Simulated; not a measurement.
# RbNbO3, r2SCAN: a self-consistent calculation at fixed positions

Program: an electronic-structure code (development build), plane waves with its own PAW datasets. The cell matches entry 1568981 of the Crystallography Open Database, at 1.023 times its volume per atom.

## Input

Lengths are in Å, energies in eV and positions fractional. Keys for the starting density, mixing and convergence are left out.

```yaml
crystal:
  lattice:
    - [-4.02234532, 0.0, 0.0]
    - [0.0, -2.93363194, 2.95461273]
    - [0.0, 2.93363194, 2.95461273]
  atoms:
    - { symbol: Rb, position: [0.0, 0.0, 0.0] }
    - { symbol: Nb, position: [0.5, 0.5206, 0.5206] }
    - { symbol: O, position: [0.0, 0.4644, 0.4644] }
    - { symbol: O, position: [0.5, 0.9632, 0.4906] }
    - { symbol: O, position: [0.5, 0.4906, 0.9632] }
kpoints:
  mp_grid: { grid: [5, 4, 4], shift: [0.5, 0.0, 0.0] }
magnetization:
  spin_polarized: false
scf:
  occupations: { method: fermi_dirac }
  lower_state_search: "off"
hamiltonian:
  pseudopotentials: { kind: paw }
  xc: r2scan
basis:
  ecutwfc: 500
```

## Result

- Free energy: -9553.0428 eV per cell, -1910.6086 eV per atom (its zero depends on the PAW datasets)
- Energy extrapolated to zero smearing: -9553.0428 eV per cell
- Valence electrons: 40
- k-points at the start of the run: 21
- Spin: not polarised

Electrons near each atom are the smooth valence density's integral over a sphere (radii in Å: Rb 1.40, Nb 1.40, O 0.95). The spheres may overlap, only waves up to 11 Å⁻¹ are summed, and the values aren't ionic charges.

| Atom | Electrons |
|---|---|
| Rb 1 | 7.56 |
| Nb 2 | 11.93 |
| O 3 | 5.75 |
| O 4 | 5.77 |
| O 5 | 5.77 |

Long-wave Fourier components of the smooth valence density, as its integral over the cell times exp(-iG·r), in electrons:

| h k l | d, Å | Re | Im |
|---|---|---|---|
| 0 0 1 | 4.163 | -8.05 | 0.89 |
| 0 1 0 | 4.163 | -8.05 | 0.89 |
| 1 0 0 | 4.022 | -7.95 | 0.00 |
| 0 1 1 | 2.955 | 5.82 | -2.39 |
| 0 1 -1 | 2.934 | 6.14 | 0.00 |
| 1 0 1 | 2.893 | 6.03 | -2.61 |
| 1 0 -1 | 2.893 | 6.03 | 2.61 |
| 1 1 0 | 2.893 | 6.03 | -2.61 |
| 1 -1 0 | 2.893 | 6.03 | 2.61 |
| 1 1 1 | 2.381 | 8.62 | 5.14 |
| 1 -1 -1 | 2.381 | 8.62 | -5.14 |
| 1 1 -1 | 2.370 | 8.98 | 0.00 |
| 1 -1 1 | 2.370 | 8.98 | 0.00 |
| 0 0 2 | 2.082 | 14.9 | 2.24 |

This state isn't known to be the ground state.
